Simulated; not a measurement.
# In2Si2O6, HSE06: a self-consistent calculation at fixed positions

Program: an electronic-structure code (development build), plane waves with its own PAW datasets. The cell is a known structure type with other elements put in, then strained and with its atoms displaced. It was generated, and needn't be a real material.

## Input

Lengths are in Å, energies in eV and positions fractional. Keys for the starting density, mixing and convergence are left out.

```yaml
crystal:
  lattice:
    - [5.206249, -0.000449, 0.002014]
    - [-2.603513, 4.503384, -0.003374]
    - [-2.601187, 1.498472, 5.340399]
  atoms:
    - { symbol: In, position: [0.020631, 0.00498, 0.996167] }
    - { symbol: In, position: [0.511809, 0.514713, 0.491919] }
    - { symbol: Si, position: [0.240098, 0.754216, 0.750051] }
    - { symbol: Si, position: [0.747323, 0.252799, 0.251431] }
    - { symbol: O, position: [0.93268, 0.753178, 0.748301] }
    - { symbol: O, position: [0.242454, 0.466067, 0.747601] }
    - { symbol: O, position: [0.565719, 0.049793, 0.756379] }
    - { symbol: O, position: [0.057618, 0.244495, 0.250726] }
    - { symbol: O, position: [0.742658, 0.545674, 0.264806] }
    - { symbol: O, position: [0.438275, 0.951313, 0.251558] }
kpoints:
  mp_grid: { grid: [3, 3, 2], shift: [0, 0, 0] }
magnetization:
  spin_polarized: false
scf:
  occupations: { method: fermi_dirac, width: 0.0118 }
hamiltonian:
  pseudopotentials: { kind: paw }
  xc: hse06
basis:
  ecutwfc: 420
```

## Result

The hybrid ran on the mesh above. Its free energy and density were then corrected to a 4×4×4 mesh, by adding the change that a PBE run showed between the two meshes.

- Free energy: -15879.9615 eV per cell, -1587.9961 eV per atom (its zero depends on the PAW datasets)
- Valence electrons: 70
- k-points at the start of the run: 10
- Spin: not polarised

Electrons near each atom are the smooth valence density's integral over a sphere (radii in Å: In 1.40, Si 1.40, O 0.95). The spheres may overlap, only waves up to 11 Å⁻¹ are summed, and the values aren't ionic charges.

| Atom | Electrons |
|---|---|
| In 1 | 11.46 |
| In 2 | 11.49 |
| Si 3 | 6.82 |
| Si 4 | 6.43 |
| O 5 | 5.87 |
| O 6 | 5.92 |
| O 7 | 5.82 |
| O 8 | 5.80 |
| O 9 | 5.88 |
| O 10 | 5.88 |

Long-wave Fourier components of the smooth valence density, as its integral over the cell times exp(-iG·r), in electrons:

| h k l | d, Å | Re | Im |
|---|---|---|---|
| 0 0 1 | 5.342 | -0.54 | -0.23 |
| 1 0 0 | 4.339 | 0.02 | -0.12 |
| 1 -1 -1 | 4.338 | 0.99 | 0.20 |
| 0 1 0 | 4.337 | 0.14 | 0.92 |
| 1 -1 0 | 3.931 | 11.3 | -0.50 |
| 1 0 -1 | 3.928 | 12.2 | -3.35 |
| 0 1 1 | 3.924 | 10.9 | -0.80 |
| 0 1 -1 | 2.995 | 21.5 | -1.52 |
| 1 0 1 | 2.995 | 18.7 | -0.83 |
| 1 -1 -2 | 2.993 | 19.1 | -1.80 |
| 0 0 2 | 2.671 | -12.8 | 2.04 |
| 1 -1 1 | 2.614 | -1.48 | -1.11 |
| 1 0 -2 | 2.612 | 0.88 | 0.21 |
| 0 1 2 | 2.610 | -0.15 | -0.43 |

This state isn't known to be the ground state.
